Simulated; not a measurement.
# ZnC2K4, PBE: a self-consistent calculation at fixed positions

Program: an electronic-structure code (development build), plane waves with its own PAW datasets. The cell is a known structure type with other elements put in, at an estimated volume. It was generated, and needn't be a real material.

## Input

Lengths are in Å, energies in eV and positions fractional. Keys for the starting density, mixing and convergence are left out.

```yaml
crystal:
  lattice:
    - [5.47644, 0.0, 0.0]
    - [-2.73822, 4.742739, 0.0]
    - [0.0, -3.161823, 8.412224]
  atoms:
    - { symbol: Zn, position: [0.0, 0.0, 0.0] }
    - { symbol: C, position: [0.0845, 0.169, 0.2535] }
    - { symbol: C, position: [0.9155, 0.831, 0.7465] }
    - { symbol: K, position: [0.3894, 0.7788, 0.1682] }
    - { symbol: K, position: [0.6106, 0.2212, 0.8318] }
    - { symbol: K, position: [0.2086, 0.4172, 0.6258] }
    - { symbol: K, position: [0.7914, 0.5828, 0.3742] }
kpoints:
  mp_grid: { grid: [4, 4, 2], shift: [0.0, 0.5, 0.5] }
magnetization:
  spin_polarized: false
scf:
  occupations: { method: gaussian, width: 0.0254 }
  lower_state_search: "off"
hamiltonian:
  pseudopotentials: { kind: paw }
  xc: pbe
basis:
  ecutwfc: 420
```

## Result

- Free energy: -9965.0210 eV per cell, -1423.5744 eV per atom (its zero depends on the PAW datasets)
- Energy extrapolated to zero smearing: -9965.0197 eV per cell
- Valence electrons: 56
- k-points at the start of the run: 10
- Spin: not polarised

Electrons near each atom are the smooth valence density's integral over a sphere (radii in Å: Zn 1.40, C 1.06, K 1.40). The spheres may overlap, only waves up to 11 Å⁻¹ are summed, and the values aren't ionic charges.

| Atom | Electrons |
|---|---|
| Zn 1 | 11.31 |
| C 2 | 3.22 |
| C 3 | 3.22 |
| K 4 | 7.83 |
| K 5 | 7.83 |
| K 6 | 7.83 |
| K 7 | 7.83 |

Long-wave Fourier components of the smooth valence density, as its integral over the cell times exp(-iG·r), in electrons:

| h k l | d, Å | Re | Im |
|---|---|---|---|
| 0 0 1 | 8.412 | 7.78 | 0.00 |
| 0 1 -1 | 4.661 | 9.26 | 0.00 |
| 1 0 0 | 4.661 | 9.25 | 0.00 |
| 1 -1 0 | 4.661 | 9.25 | 0.00 |
| 0 1 0 | 4.439 | 4.16 | 0.00 |
| 1 0 -1 | 4.439 | 4.16 | 0.00 |
| 1 -1 1 | 4.439 | 4.16 | 0.00 |
| 0 0 2 | 4.206 | -3.45 | 0.00 |
| 0 1 -2 | 3.791 | 1.01 | 0.00 |
| 1 0 1 | 3.791 | 1.02 | 0.00 |
| 1 -1 -1 | 3.791 | 1.02 | 0.00 |
| 0 1 1 | 3.456 | 25.8 | 0.00 |
| 1 0 -2 | 3.456 | 25.8 | 0.00 |
| 1 -1 2 | 3.456 | 25.8 | 0.00 |

This state isn't known to be the ground state.
